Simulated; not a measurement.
# Dy4InGe4Ni2, a composed functional: a self-consistent calculation at fixed positions

Program: an electronic-structure code (development build), plane waves with its own PAW datasets. The cell is strained, with displaced atoms. It was generated, and needn't be a real material.

## Input

Lengths are in Å, energies in eV and positions fractional. Keys for the starting density, mixing and convergence are left out.

```yaml
crystal:
  lattice:
    - [-0.054513, 4.186054, 0.065691]
    - [7.951276, -2.192567, -0.023819]
    - [2.291852, -0.132392, -6.566876]
  atoms:
    - { symbol: Dy, position: [0.410739, 0.801363, 0.390822] }
    - { symbol: Dy, position: [0.591499, 0.190176, 0.594833] }
    - { symbol: Dy, position: [0.33205, 0.690479, 0.962718] }
    - { symbol: Dy, position: [0.681142, 0.300398, 0.040975] }
    - { symbol: In, position: [0.955358, 0.997381, 0.997953] }
    - { symbol: Ge, position: [0.207098, 0.413422, 0.750942] }
    - { symbol: Ge, position: [0.814721, 0.593976, 0.259437] }
    - { symbol: Ge, position: [0.073246, 0.116725, 0.336948] }
    - { symbol: Ge, position: [0.914085, 0.872024, 0.676523] }
    - { symbol: Ni, position: [0.175606, 0.424603, 0.342103] }
    - { symbol: Ni, position: [0.795411, 0.575131, 0.64603] }
kpoints:
  mp_grid: { grid: [5, 3, 3], shift: [0.5, 0.0, 0.0] }
magnetization:
  spin_polarized: false
scf:
  occupations: { method: fermi_dirac }
  lower_state_search: standard
hamiltonian:
  pseudopotentials: { kind: paw }
  xc: { exchange: r2scan, correlation: pbe }
basis:
  ecutwfc: 500
```

## Result

- Free energy: -76965.6191 eV per cell, -6996.8745 eV per atom (its zero depends on the PAW datasets)
- Energy extrapolated to zero smearing: -76965.0563 eV per cell
- Valence electrons: 185
- k-points at the start of the run: 23
- Spin: not polarised

Electrons near each atom are the smooth valence density's integral over a sphere (radii in Å: Dy 1.40, In 1.40, Ge 1.40, Ni 1.38). The spheres may overlap, only waves up to 11 Å⁻¹ are summed, and the values aren't ionic charges.

| Atom | Electrons |
|---|---|
| Dy 1 | 17.86 |
| Dy 2 | 17.85 |
| Dy 3 | 17.89 |
| Dy 4 | 17.88 |
| In 5 | 11.54 |
| Ge 6 | 13.17 |
| Ge 7 | 13.28 |
| Ge 8 | 13.23 |
| Ge 9 | 13.21 |
| Ni 10 | 17.77 |
| Ni 11 | 17.76 |

Long-wave Fourier components of the smooth valence density, as its integral over the cell times exp(-iG·r), in electrons:

| h k l | d, Å | Re | Im |
|---|---|---|---|
| 0 1 0 | 7.484 | -22.0 | 1.33 |
| 0 0 1 | 6.567 | -15.2 | -1.72 |
| 0 1 1 | 6.009 | -3.59 | 0.27 |
| 0 1 -1 | 4.288 | 2.61 | -0.27 |
| 1 -1 0 | 4.044 | -5.67 | 4.87 |
| 1 0 0 | 4.015 | 8.32 | 4.65 |
| 0 2 1 | 3.837 | -9.21 | 3.96 |
| 0 2 0 | 3.742 | -7.99 | -2.52 |
| 1 -1 -1 | 3.642 | -17.4 | 0.09 |
| 1 0 1 | 3.517 | -14.6 | -2.42 |
| 0 1 2 | 3.452 | 8.37 | -2.47 |
| 1 0 -1 | 3.341 | 13.1 | 2.86 |
| 0 0 2 | 3.284 | -1.44 | 1.93 |
| 1 -1 1 | 3.274 | 8.84 | 8.90 |

This state isn't known to be the ground state.
